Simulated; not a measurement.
# Ti4Cl2S2, LDA +U with spin-orbit coupling: a self-consistent calculation at fixed positions

Program: an electronic-structure code (development build), plane waves with its own PAW datasets. The cell is a known structure type with other elements put in, at an estimated volume. It was generated, and needn't be a real material.

## Input

Lengths are in Å, energies in eV and positions fractional. Keys for the starting density, mixing and convergence are left out.

```yaml
crystal:
  lattice:
    - [1.779192, 3.081648, 0.0]
    - [-1.779192, 3.081648, 0.0]
    - [0.0, 0.0, 12.415542]
  atoms:
    - { symbol: Ti, position: [0.33333, 0.33334, 0.099], spin: 1, spin_axis: [0.0, 0.0, 1.0] }
    - { symbol: Ti, position: [0.66666, 0.66667, 0.599], spin: 1, spin_axis: [0.0, 0.0, 1.0] }
    - { symbol: Ti, position: [0.33333, 0.33334, 0.401], spin: 1, spin_axis: [0.0, 0.0, 1.0] }
    - { symbol: Ti, position: [0.66667, 0.66667, 0.901], spin: 1, spin_axis: [0.0, 0.0, 1.0] }
    - { symbol: Cl, position: [0.0, 0.0, 0.0] }
    - { symbol: Cl, position: [0.0, 0.0, 0.5] }
    - { symbol: S, position: [0.66667, 0.66666, 0.25] }
    - { symbol: S, position: [0.33334, 0.33333, 0.75] }
kpoints:
  mp_grid: { grid: [6, 6, 2], shift: [0.0, 0.0, 0.0] }
magnetization:
  noncollinear: true
  spin_orbit: true
scf:
  occupations: { method: fermi_dirac }
hamiltonian:
  pseudopotentials: { kind: paw_fr }
  xc: lda
  hubbard:
    projectors: all-electron-ortho-atomic
    sites: [{ species: Ti, l: d, u: 5.49, j: 0.87 }]
basis:
  ecutwfc: 420
```

## Result

- Free energy: -13622.3828 eV per cell, -1702.7979 eV per atom (its zero depends on the PAW datasets)
- Energy extrapolated to zero smearing: -13622.3802 eV per cell
- Valence electrons: 74
- k-points at the start of the run: 72 (the crystal's symmetry wasn't imposed)
- Spin: spinor wavefunctions
- Total spin moment of the cell: about (0.0, 0.0, 2.0) μB

Electrons near each atom are the smooth valence density's integral over a sphere (radii in Å: Ti 1.40, Cl 1.28, S 1.32). The spheres may overlap, only waves up to 11 Å⁻¹ are summed, and the values aren't ionic charges. The spin moments are the program's own, under a smooth weight round each atom that overlaps its neighbours', so an atom can show some of a neighbour's spin and they needn't add up to the total.

| Atom | Electrons | Spin moment (x, y, z), μB |
|---|---|---|
| Ti 1 | 10.91 | -0.01, 0.00, -1.28 |
| Ti 2 | 10.91 | -0.01, 0.00, -1.28 |
| Ti 3 | 11.13 | 0.01, -0.01, 1.85 |
| Ti 4 | 11.13 | 0.01, -0.01, 1.85 |
| Cl 5 | 6.63 | 0.00, 0.00, 0.11 |
| Cl 6 | 6.63 | 0.00, 0.00, 0.11 |
| S 7 | 5.35 | 0.00, 0.00, 0.01 |
| S 8 | 5.35 | 0.00, 0.00, 0.01 |

Eigenvalues of the Hubbard occupation matrices (spin and orbital together):

- Ti 1 3d: 0.06 0.07 0.07 0.11 0.14 0.14 0.14 0.14 0.95 0.95
- Ti 2 3d: 0.06 0.07 0.07 0.11 0.14 0.14 0.14 0.14 0.95 0.95
- Ti 3 3d: 0.04 0.04 0.04 0.10 0.10 0.10 0.10 0.89 0.89 0.89
- Ti 4 3d: 0.04 0.04 0.04 0.10 0.10 0.10 0.10 0.89 0.89 0.89

Long-wave Fourier components of the smooth valence density, as its integral over the cell times exp(-iG·r), in electrons:

| h k l | d, Å | Re | Im |
|---|---|---|---|
| 0 0 2 | 6.208 | 14.9 | 0.17 |
| 0 0 4 | 3.104 | -10.9 | 0.21 |
| 1 0 0 | 3.082 | -10.6 | 0.00 |
| 0 1 0 | 3.082 | -10.6 | 0.00 |
| 1 1 0 | 3.082 | -10.6 | 0.00 |
| 1 0 1 | 2.991 | -10.3 | 0.27 |
| 1 0 -1 | 2.991 | 10.3 | 0.27 |
| 0 1 1 | 2.991 | -10.3 | 0.27 |
| 0 1 -1 | 2.991 | 10.3 | 0.27 |
| 1 1 1 | 2.991 | 10.3 | -0.27 |
| 1 1 -1 | 2.991 | -10.3 | -0.27 |
| 1 0 2 | 2.760 | 3.84 | -0.13 |
| 1 0 -2 | 2.760 | 3.84 | 0.13 |
| 0 1 2 | 2.760 | 3.84 | -0.13 |

This state isn't known to be the ground state.
